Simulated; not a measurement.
# S8Tl4Au2C2, a composed functional: a self-consistent calculation at fixed positions

Program: an electronic-structure code (development build), plane waves with its own PAW datasets. The cell is a known structure type with other elements put in, then strained and with its atoms displaced. It was generated, and needn't be a real material.

## Input

Lengths are in Å, energies in eV and positions fractional. Keys for the starting density, mixing and convergence are left out.

```yaml
crystal:
  lattice:
    - [6.359714, -0.077621, -0.06619]
    - [-0.080145, 6.817069, 0.14799]
    - [-0.700191, 0.21094, 9.011096]
  atoms:
    - { symbol: S, position: [0.88013, 0.485162, 0.223242] }
    - { symbol: S, position: [0.10417, 0.989436, 0.771453] }
    - { symbol: S, position: [0.113247, 0.50687, 0.764003] }
    - { symbol: S, position: [0.873343, 0.037367, 0.224112] }
    - { symbol: Tl, position: [0.417222, 0.254184, 0.145741] }
    - { symbol: Tl, position: [0.588051, 0.752615, 0.844466] }
    - { symbol: S, position: [0.301833, 0.240745, 0.502351] }
    - { symbol: S, position: [0.690754, 0.751917, 0.488953] }
    - { symbol: Au, position: [0.99083, 0.502177, 0.98975] }
    - { symbol: Au, position: [0.023794, 0.011997, 0.00871] }
    - { symbol: C, position: [0.294472, 0.239829, 0.73576] }
    - { symbol: C, position: [0.721081, 0.738077, 0.262787] }
    - { symbol: Tl, position: [0.801983, 0.258199, 0.546771] }
    - { symbol: Tl, position: [0.164615, 0.745448, 0.454636] }
    - { symbol: S, position: [0.565248, 0.269501, 0.854473] }
    - { symbol: S, position: [0.450338, 0.747064, 0.145353] }
kpoints:
  mp_grid: { grid: [3, 3, 2], shift: [0.0, 0.0, 0.5] }
magnetization:
  spin_polarized: false
scf:
  occupations: { method: fermi_dirac }
  lower_state_search: "off"
hamiltonian:
  pseudopotentials: { kind: paw }
  xc: { exchange: r2scan, correlation: pbe }
basis:
  ecutwfc: 500
```

## Result

- Free energy: -79896.3673 eV per cell, -4993.5230 eV per atom (its zero depends on the PAW datasets)
- Energy extrapolated to zero smearing: -79896.2228 eV per cell
- Valence electrons: 146
- k-points at the start of the run: 9
- Spin: not polarised

Electrons near each atom are the smooth valence density's integral over a sphere (radii in Å: S 1.32, Tl 1.40, Au 1.40, C 1.06). The spheres may overlap, only waves up to 11 Å⁻¹ are summed, and the values aren't ionic charges.

| Atom | Electrons |
|---|---|
| S 1 | 5.33 |
| S 2 | 5.33 |
| S 3 | 5.31 |
| S 4 | 5.27 |
| Tl 5 | 11.12 |
| Tl 6 | 11.11 |
| S 7 | 5.10 |
| S 8 | 5.13 |
| Au 9 | 17.98 |
| Au 10 | 17.99 |
| C 11 | 3.38 |
| C 12 | 3.41 |
| Tl 13 | 11.08 |
| Tl 14 | 11.09 |
| S 15 | 5.25 |
| S 16 | 5.25 |

Long-wave Fourier components of the smooth valence density, as its integral over the cell times exp(-iG·r), in electrons:

| h k l | d, Å | Re | Im |
|---|---|---|---|
| 0 0 1 | 8.997 | 24.9 | 0.47 |
| 0 1 0 | 6.811 | -1.56 | -2.10 |
| 1 0 0 | 6.335 | 24.2 | 0.84 |
| 0 1 1 | 5.549 | 1.48 | -3.24 |
| 1 0 -1 | 5.406 | 11.2 | -1.62 |
| 0 1 -1 | 5.319 | -1.13 | -0.14 |
| 1 0 1 | 4.979 | 14.9 | -1.58 |
| 1 -1 0 | 4.686 | 2.23 | -4.05 |
| 1 1 0 | 4.592 | -2.16 | -3.29 |
| 0 0 2 | 4.498 | 24.4 | -0.66 |
| 1 -1 -1 | 4.327 | 18.6 | 0.87 |
| 1 1 -1 | 4.147 | -17.3 | -3.14 |
| 1 1 1 | 4.036 | -4.31 | -6.32 |
| 1 -1 1 | 4.004 | 5.93 | -1.89 |

This state isn't known to be the ground state.
